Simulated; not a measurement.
# GeS4SrLi2, a composed functional: a self-consistent calculation at fixed positions

Program: an electronic-structure code (development build), plane waves with its own PAW datasets. The cell is strained, with displaced atoms. It was generated, and needn't be a real material.

## Input

Lengths are in Å, energies in eV and positions fractional. Keys for the starting density, mixing and convergence are left out.

```yaml
crystal:
  lattice:
    - [-3.29537, 3.276438, 3.846553]
    - [3.324749, -3.265045, 3.861734]
    - [3.299386, 3.269061, -3.836937]
  atoms:
    - { symbol: Ge, position: [0.510744, 0.481449, 0.015311] }
    - { symbol: S, position: [0.162125, 0.583395, 0.99379] }
    - { symbol: S, position: [0.472675, 0.478664, 0.585612] }
    - { symbol: S, position: [0.508291, 0.152588, 0.987539] }
    - { symbol: S, position: [0.86374, 0.844069, 0.380496] }
    - { symbol: Sr, position: [0.026509, 0.008021, 0.023563] }
    - { symbol: Li, position: [0.729941, 0.246512, 0.494589] }
    - { symbol: Li, position: [0.290351, 0.758166, 0.534703] }
kpoints:
  mp_grid: { grid: [2, 2, 3], shift: [0, 0, 0] }
magnetization:
  spin_polarized: false
scf:
  occupations: { method: fermi_dirac, width: 0.0123 }
hamiltonian:
  pseudopotentials: { kind: paw }
  xc:
    exchange: pbe
    correlation: pbe
    exx: [{ coeff: 0.171, omega: 1.019 }, { coeff: 0.085 }]
basis:
  ecutwfc: 420
```

## Result

The hybrid ran on the mesh above. Its free energy and density were then corrected to a 4×4×4 mesh, by adding the change that a PBE run showed between the two meshes.

- Free energy: -11869.1496 eV per cell, -1483.6437 eV per atom (its zero depends on the PAW datasets)
- Valence electrons: 54
- k-points at the start of the run: 8
- Spin: not polarised

Electrons near each atom are the smooth valence density's integral over a sphere (radii in Å: Ge 1.40, S 1.32, Sr 1.40, Li 1.40). The spheres may overlap, only waves up to 11 Å⁻¹ are summed, and the values aren't ionic charges.

| Atom | Electrons |
|---|---|
| Ge 1 | 13.64 |
| S 2 | 5.38 |
| S 3 | 5.38 |
| S 4 | 5.73 |
| S 5 | 5.42 |
| Sr 6 | 8.01 |
| Li 7 | 2.73 |
| Li 8 | 2.92 |

Long-wave Fourier components of the smooth valence density, as its integral over the cell times exp(-iG·r), in electrons:

| h k l | d, Å | Re | Im |
|---|---|---|---|
| 0 1 0 | 5.043 | -7.90 | 0.09 |
| 1 0 -1 | 5.005 | -7.72 | -1.35 |
| 1 0 0 | 4.997 | -9.31 | -1.36 |
| 0 1 -1 | 4.982 | -6.45 | -1.38 |
| 0 0 1 | 4.659 | 15.4 | -1.93 |
| 1 -1 0 | 4.653 | 15.8 | -4.44 |
| 1 1 -1 | 3.854 | 6.41 | 2.00 |
| 1 -1 -1 | 3.312 | 9.56 | -0.58 |
| 1 -1 1 | 3.273 | 8.52 | -6.17 |
| 1 1 0 | 2.980 | 17.9 | 7.50 |
| 0 2 -1 | 2.973 | 14.6 | -5.60 |
| 2 0 -1 | 2.963 | 15.7 | -8.32 |
| 1 1 -2 | 2.959 | 19.5 | 11.5 |
| 0 1 1 | 2.768 | -3.63 | -4.98 |

This state isn't known to be the ground state.
